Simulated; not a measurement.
# Fe, a composed functional: a self-consistent calculation at fixed positions

Program: an electronic-structure code (development build), plane waves with its own PAW datasets. The cell matches entry 7204807 of the Crystallography Open Database, at 0.983 times its volume per atom.

## Input

Lengths are in Å, energies in eV and positions fractional. Keys for the starting density, mixing and convergence are left out.

```yaml
crystal:
  lattice:
    - [0.0, 1.800888, 1.800888]
    - [1.800888, 0.0, 1.800888]
    - [1.800888, 1.800888, 0.0]
  atoms:
    - { symbol: Fe, position: [0.0, 0.0, 0.0], spin: 4.0 }
kpoints:
  mp_grid: { grid: [5, 5, 5], shift: [0, 0, 0] }
magnetization:
  spin_polarized: true
scf:
  occupations: { method: gaussian, width: 0.1819 }
hamiltonian:
  pseudopotentials: { kind: paw }
  xc: { preset: r2scan0, exx: 0.196 }
basis:
  ecutwfc: 500
```

## Result

The hybrid ran on the mesh above. Its free energy and density were then corrected to a 8×8×8 mesh, by adding the change that an r2SCAN run showed between the two meshes.

- Free energy: -4484.1026 eV per cell, -4484.1026 eV per atom (its zero depends on the PAW datasets)
- Valence electrons: 16
- k-points at the start of the run: 10
- Spin: collinear
- Total spin moment of the cell: about 2.8 μB

Electrons near each atom are the smooth valence density's integral over a sphere (radii in Å: Fe 1.40). The spheres may overlap, only waves up to 11 Å⁻¹ are summed, and the values aren't ionic charges. The spin moments are the program's own, from other spheres that don't overlap.

| Atom | Electrons | Spin moment, μB |
|---|---|---|
| Fe 1 | 15.93 | 3.21 |

Long-wave Fourier components of the smooth valence density, as its integral over the cell times exp(-iG·r), in electrons:

| h k l | d, Å | Re | Im |
|---|---|---|---|
| 0 0 1 | 2.079 | 8.66 | 0.00 |
| 0 1 0 | 2.079 | 8.66 | 0.00 |
| 1 0 0 | 2.079 | 8.66 | 0.00 |
| 1 1 1 | 2.079 | 8.66 | 0.00 |
| 0 1 1 | 1.801 | 7.47 | 0.00 |
| 1 0 1 | 1.801 | 7.47 | 0.00 |
| 1 1 0 | 1.801 | 7.47 | 0.00 |
| 0 1 -1 | 1.273 | 4.54 | 0.00 |
| 1 0 -1 | 1.273 | 4.54 | 0.00 |
| 1 1 2 | 1.273 | 4.54 | 0.00 |
| 1 2 1 | 1.273 | 4.54 | 0.00 |
| 1 -1 0 | 1.273 | 4.54 | 0.00 |
| 2 1 1 | 1.273 | 4.54 | 0.00 |
| 0 1 2 | 1.086 | 3.12 | 0.00 |

This state isn't known to be the ground state.
